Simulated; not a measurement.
# Mg2Cr4N8, a composed functional: a self-consistent calculation at fixed positions

Program: an electronic-structure code (development build), plane waves with its own PAW datasets. The cell is a known structure type with other elements put in, at an estimated volume. It was generated, and needn't be a real material.

## Input

Lengths are in Å, energies in eV and positions fractional. Keys for the starting density, mixing and convergence are left out.

```yaml
crystal:
  lattice:
    - [0.0, 4.25794817, 4.25794817]
    - [4.25794817, 0.0, 4.25794817]
    - [4.25794817, 4.25794817, 0.0]
  atoms:
    - { symbol: Mg, position: [0.125, 0.125, 0.125] }
    - { symbol: Mg, position: [0.875, 0.875, 0.875] }
    - { symbol: Cr, position: [0.5, 0.5, 0.5] }
    - { symbol: Cr, position: [0.0, 0.5, 0.5] }
    - { symbol: Cr, position: [0.5, 0.5, 0.0] }
    - { symbol: Cr, position: [0.5, 0.0, 0.5] }
    - { symbol: "N", position: [0.2615, 0.2615, 0.2615] }
    - { symbol: "N", position: [0.2845, 0.7385, 0.7385] }
    - { symbol: "N", position: [0.2615, 0.2615, 0.7155] }
    - { symbol: "N", position: [0.7385, 0.2845, 0.7385] }
    - { symbol: "N", position: [0.7155, 0.2615, 0.2615] }
    - { symbol: "N", position: [0.7385, 0.7385, 0.7385] }
    - { symbol: "N", position: [0.2615, 0.7155, 0.2615] }
    - { symbol: "N", position: [0.7385, 0.7385, 0.2845] }
kpoints:
  mp_grid: { grid: [4, 4, 4], shift: [0.0, 0.0, 0.0] }
magnetization:
  spin_polarized: false
scf:
  occupations: { method: cold, width: 0.2721 }
  lower_state_search: "off"
hamiltonian:
  pseudopotentials: { kind: paw }
  xc: { exchange: b88, correlation: lyp }
basis:
  ecutwfc: 420
```

## Result

- Free energy: -20478.0460 eV per cell, -1462.7176 eV per atom (its zero depends on the PAW datasets)
- Energy extrapolated to zero smearing: -20478.0058 eV per cell
- Valence electrons: 116
- k-points at the start of the run: 8
- Spin: not polarised

Electrons near each atom are the smooth valence density's integral over a sphere (radii in Å: Mg 1.40, Cr 1.40, N 1.02). The spheres may overlap, only waves up to 11 Å⁻¹ are summed, and the values aren't ionic charges.

| Atom | Electrons |
|---|---|
| Mg 1 | 9.71 |
| Mg 2 | 9.71 |
| Cr 3 | 13.98 |
| Cr 4 | 13.98 |
| Cr 5 | 13.98 |
| Cr 6 | 13.98 |
| N 7 | 4.84 |
| N 8 | 4.84 |
| N 9 | 4.84 |
| N 10 | 4.84 |
| N 11 | 4.84 |
| N 12 | 4.84 |
| N 13 | 4.84 |
| N 14 | 4.84 |

Long-wave Fourier components of the smooth valence density, as its integral over the cell times exp(-iG·r), in electrons:

| h k l | d, Å | Re | Im |
|---|---|---|---|
| 0 0 1 | 4.917 | -15.1 | 0.00 |
| 0 1 0 | 4.917 | -15.1 | 0.00 |
| 1 0 0 | 4.917 | -15.1 | 0.00 |
| 1 1 1 | 4.917 | 15.1 | 0.00 |
| 0 1 -1 | 3.011 | 14.7 | 0.00 |
| 1 0 -1 | 3.011 | 14.7 | 0.00 |
| 1 1 2 | 3.011 | -14.7 | 0.00 |
| 1 2 1 | 3.011 | -14.7 | 0.00 |
| 1 -1 0 | 3.011 | 14.7 | 0.00 |
| 2 1 1 | 3.011 | -14.7 | 0.00 |
| 0 1 2 | 2.568 | -25.1 | 0.00 |
| 0 2 1 | 2.568 | -25.1 | 0.00 |
| 1 0 2 | 2.568 | -25.1 | 0.00 |
| 1 1 -1 | 2.568 | 25.1 | 0.00 |

This state isn't known to be the ground state.
